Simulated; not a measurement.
# Cu4S7Tm4, PBE: a self-consistent calculation at fixed positions

Program: an electronic-structure code (development build), plane waves with its own PAW datasets. The cell is a crystal's, with a point defect. It was generated, and needn't be a real material.

## Input

Lengths are in Å, energies in eV and positions fractional. Keys for the starting density, mixing and convergence are left out.

```yaml
crystal:
  lattice:
    - [13.374873, 0.056603, 0.03235]
    - [0.016813, 3.951358, 0.046617]
    - [0.015259, 0.074025, 6.380747]
  atoms:
    - { symbol: Cu, position: [0.444019, 0.251813, 0.394588] }
    - { symbol: Cu, position: [0.046421, 0.743981, 0.90346] }
    - { symbol: Cu, position: [0.945634, 0.227283, 0.101363] }
    - { symbol: Cu, position: [0.549521, 0.760725, 0.581959] }
    - { symbol: S, position: [0.037135, 0.743466, 0.24766] }
    - { symbol: S, position: [0.963478, 0.245086, 0.737843] }
    - { symbol: S, position: [0.535875, 0.738925, 0.240036] }
    - { symbol: S, position: [0.293984, 0.222595, 0.222236] }
    - { symbol: S, position: [0.215992, 0.766324, 0.728055] }
    - { symbol: S, position: [0.796914, 0.262299, 0.274114] }
    - { symbol: S, position: [0.718734, 0.737656, 0.758418] }
    - { symbol: Tm, position: [0.134987, 0.244342, 0.508284] }
    - { symbol: Tm, position: [0.36336, 0.743231, 0.001396] }
    - { symbol: Tm, position: [0.636865, 0.251012, 0.008237] }
    - { symbol: Tm, position: [0.866193, 0.749427, 0.507832] }
kpoints:
  mp_grid: { grid: [2, 5, 3], shift: [0.5, 0.0, 0.0] }
magnetization:
  spin_polarized: false
scf:
  occupations: { method: fermi_dirac }
  lower_state_search: "off"
hamiltonian:
  pseudopotentials: { kind: paw }
  xc: pbe
basis:
  ecutwfc: 420
```

## Result

- Free energy: -84476.7088 eV per cell, -5631.7806 eV per atom (its zero depends on the PAW datasets)
- Energy extrapolated to zero smearing: -84475.8725 eV per cell
- Valence electrons: 210
- k-points at the start of the run: 15
- Spin: not polarised

Electrons near each atom are the smooth valence density's integral over a sphere (radii in Å: Cu 1.40, S 1.32, Tm 1.40). The spheres may overlap, only waves up to 11 Å⁻¹ are summed, and the values aren't ionic charges.

| Atom | Electrons |
|---|---|
| Cu 1 | 18.37 |
| Cu 2 | 18.55 |
| Cu 3 | 18.58 |
| Cu 4 | 18.38 |
| S 5 | 5.44 |
| S 6 | 5.44 |
| S 7 | 5.47 |
| S 8 | 5.46 |
| S 9 | 5.43 |
| S 10 | 5.44 |
| S 11 | 5.38 |
| Tm 12 | 20.85 |
| Tm 13 | 20.91 |
| Tm 14 | 20.81 |
| Tm 15 | 20.92 |

Long-wave Fourier components of the smooth valence density, as the integral over the cell of the density times exp(-iG·r), in electrons:

| h k l | d, Å | Re | Im |
|---|---|---|---|
| 1 0 0 | 13.374 | 6.53 | 1.35 |
| 2 0 0 | 6.687 | 41.2 | 1.82 |
| 0 0 1 | 6.379 | -0.95 | -6.80 |
| 1 0 1 | 5.768 | -0.37 | 8.63 |
| 1 0 -1 | 5.747 | 0.65 | -8.42 |
| 2 0 1 | 4.627 | 23.8 | -4.86 |
| 2 0 -1 | 4.605 | -25.7 | 6.31 |
| 3 0 0 | 4.458 | 4.96 | 3.26 |
| 0 1 0 | 3.950 | 2.43 | 4.01 |
| 1 1 0 | 3.797 | 2.51 | -3.57 |
| 1 -1 0 | 3.780 | 0.96 | 3.03 |
| 3 0 1 | 3.662 | 86.4 | 1.91 |
| 3 0 -1 | 3.646 | 89.1 | -0.93 |
| 2 1 0 | 3.414 | -18.2 | 4.45 |

This state isn't known to be the ground state. Spin polarisation was switched off, and a magnetic state may lie much lower.
